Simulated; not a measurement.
# Cd4Te6Cl2, PBEsol: a self-consistent calculation at fixed positions

Program: an electronic-structure code (development build), plane waves with its own PAW datasets. The cell is a known structure type with other elements put in, at an estimated volume. It was generated, and needn't be a real material.

## Input

Lengths are in Å, energies in eV and positions fractional. Keys for the starting density, mixing and convergence are left out.

```yaml
crystal:
  lattice:
    - [4.382458, 4.962497, 0.0]
    - [4.382458, -4.962497, 0.0]
    - [1.36029, 0.0, -7.875271]
  atoms:
    - { symbol: Cd, position: [0.141, 0.859, 0.0] }
    - { symbol: Cd, position: [0.859, 0.141, 0.5] }
    - { symbol: Cd, position: [0.645, 0.355, 0.931] }
    - { symbol: Cd, position: [0.355, 0.645, 0.431] }
    - { symbol: Te, position: [0.19, 0.104, 0.676] }
    - { symbol: Te, position: [0.104, 0.19, 0.176] }
    - { symbol: Te, position: [0.032, 0.452, 0.96] }
    - { symbol: Te, position: [0.452, 0.032, 0.46] }
    - { symbol: Te, position: [0.432, 0.344, 0.239] }
    - { symbol: Te, position: [0.344, 0.432, 0.739] }
    - { symbol: Cl, position: [0.614, 0.866, 0.94] }
    - { symbol: Cl, position: [0.866, 0.614, 0.44] }
kpoints:
  mp_grid: { grid: [3, 3, 3], shift: [0.0, 0.0, 0.0] }
magnetization:
  spin_polarized: false
scf:
  occupations: { method: fermi_dirac, width: 0.0341 }
  lower_state_search: "off"
hamiltonian:
  pseudopotentials: { kind: paw }
  xc: pbesol
basis:
  ecutwfc: 420
```

## Result

- Free energy: -76258.7663 eV per cell, -6354.8972 eV per atom (its zero depends on the PAW datasets)
- Energy extrapolated to zero smearing: -76258.7511 eV per cell
- Valence electrons: 190
- k-points at the start of the run: 10
- Spin: not polarised

Electrons near each atom are the smooth valence density's integral over a sphere (radii in Å: Cd 1.40, Te 1.40, Cl 1.28). The spheres may overlap, only waves up to 11 Å⁻¹ are summed, and the values aren't ionic charges.

| Atom | Electrons |
|---|---|
| Cd 1 | 18.73 |
| Cd 2 | 18.73 |
| Cd 3 | 18.84 |
| Cd 4 | 18.84 |
| Te 5 | 14.50 |
| Te 6 | 14.50 |
| Te 7 | 14.47 |
| Te 8 | 14.47 |
| Te 9 | 14.47 |
| Te 10 | 14.47 |
| Cl 11 | 6.08 |
| Cl 12 | 6.08 |

Long-wave Fourier components of the smooth valence density, as its integral over the cell times exp(-iG·r), in electrons:

| h k l | d, Å | Re | Im |
|---|---|---|---|
| 0 1 0 | 6.515 | -3.77 | -37.0 |
| 1 0 0 | 6.515 | -3.77 | -37.0 |
| 0 1 1 | 5.370 | -16.8 | -3.94 |
| 1 0 1 | 5.370 | 16.8 | 3.94 |
| 1 -1 0 | 4.963 | 5.89 | 0.00 |
| 0 1 -1 | 4.731 | -20.8 | 1.85 |
| 1 0 -1 | 4.731 | 20.8 | -1.85 |
| 1 1 0 | 4.319 | 28.1 | -3.08 |
| 1 -1 1 | 4.199 | 4.93 | -34.5 |
| 1 -1 -1 | 4.199 | -4.93 | -34.5 |
| 0 0 2 | 3.938 | 42.1 | 19.8 |
| 0 1 2 | 3.580 | -1.50 | 1.06 |
| 1 0 2 | 3.580 | -1.50 | 1.06 |
| 0 2 0 | 3.258 | 3.03 | 2.16 |

This state isn't known to be the ground state.
